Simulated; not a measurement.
# Ho2C4, PBE: a self-consistent calculation at fixed positions

Program: an electronic-structure code (development build), plane waves with its own PAW datasets. The cell is strained, with displaced atoms. It was generated, and needn't be a real material.

## Input

Lengths are in Å, energies in eV and positions fractional. Keys for the starting density, mixing and convergence are left out.

```yaml
crystal:
  lattice:
    - [-1.716441, 5.737213, 3.157112]
    - [3.712452, 0.056763, 0.064745]
    - [1.829967, 1.782384, -2.858754]
  atoms:
    - { symbol: Ho, position: [0.999905, 0.997112, 0.006518] }
    - { symbol: Ho, position: [0.499967, 0.006405, 0.498476] }
    - { symbol: C, position: [0.199709, 0.403731, 0.407919] }
    - { symbol: C, position: [0.698123, 0.399274, 0.902651] }
    - { symbol: C, position: [0.300384, 0.601981, 0.090409] }
    - { symbol: C, position: [0.805645, 0.605039, 0.594874] }
kpoints:
  mp_grid: { grid: [3, 6, 5], shift: [0.0, 0.0, 0.0] }
magnetization:
  spin_polarized: true
scf:
  occupations: { method: fermi_dirac }
hamiltonian:
  pseudopotentials: { kind: paw }
  xc: pbe
basis:
  ecutwfc: 420
```

## Result

- Free energy: -23642.9560 eV per cell, -3940.4927 eV per atom (its zero depends on the PAW datasets)
- Energy extrapolated to zero smearing: -23642.8762 eV per cell
- Valence electrons: 58
- k-points at the start of the run: 46
- Spin: collinear
- Total spin moment of the cell: about 7.1 μB

Electrons near each atom are the smooth valence density's integral over a sphere (radii in Å: Ho 1.40, C 1.06). The spheres may overlap, only waves up to 11 Å⁻¹ are summed, and the values aren't ionic charges. The spin moments are the program's own, from other spheres that don't overlap.

| Atom | Electrons | Spin moment, μB |
|---|---|---|
| Ho 1 | 18.97 | 3.58 |
| Ho 2 | 18.96 | 3.56 |
| C 3 | 4.38 | -0.01 |
| C 4 | 4.39 | -0.01 |
| C 5 | 4.38 | -0.01 |
| C 6 | 4.40 | -0.01 |

Long-wave Fourier components of the smooth valence density, as the integral over the cell of the density times exp(-iG·r), in electrons:

| h k l | d, Å | Re | Im |
|---|---|---|---|
| 1 0 0 | 6.579 | 0.08 | -0.04 |
| 0 0 1 | 3.378 | -0.03 | -0.59 |
| 2 0 0 | 3.289 | 20.5 | 0.12 |
| 0 1 0 | 3.192 | 20.0 | -0.18 |
| 0 1 1 | 3.179 | 0.03 | 0.01 |
| 1 -1 0 | 3.164 | -0.08 | -0.82 |
| 1 -1 -1 | 3.095 | 19.9 | 0.73 |
| 1 0 1 | 3.056 | 19.7 | -0.42 |
| 1 0 -1 | 2.957 | 28.7 | 0.40 |
| 1 1 1 | 2.675 | 33.5 | -0.79 |
| 1 1 0 | 2.648 | -0.01 | 0.89 |
| 2 -1 0 | 2.600 | 32.5 | 0.32 |
| 2 -1 -1 | 2.532 | -0.06 | -0.12 |
| 2 0 1 | 2.406 | -0.08 | -0.66 |

This state isn't known to be the ground state. An open f shell has many self-consistent states, and a run often ends in a higher one.
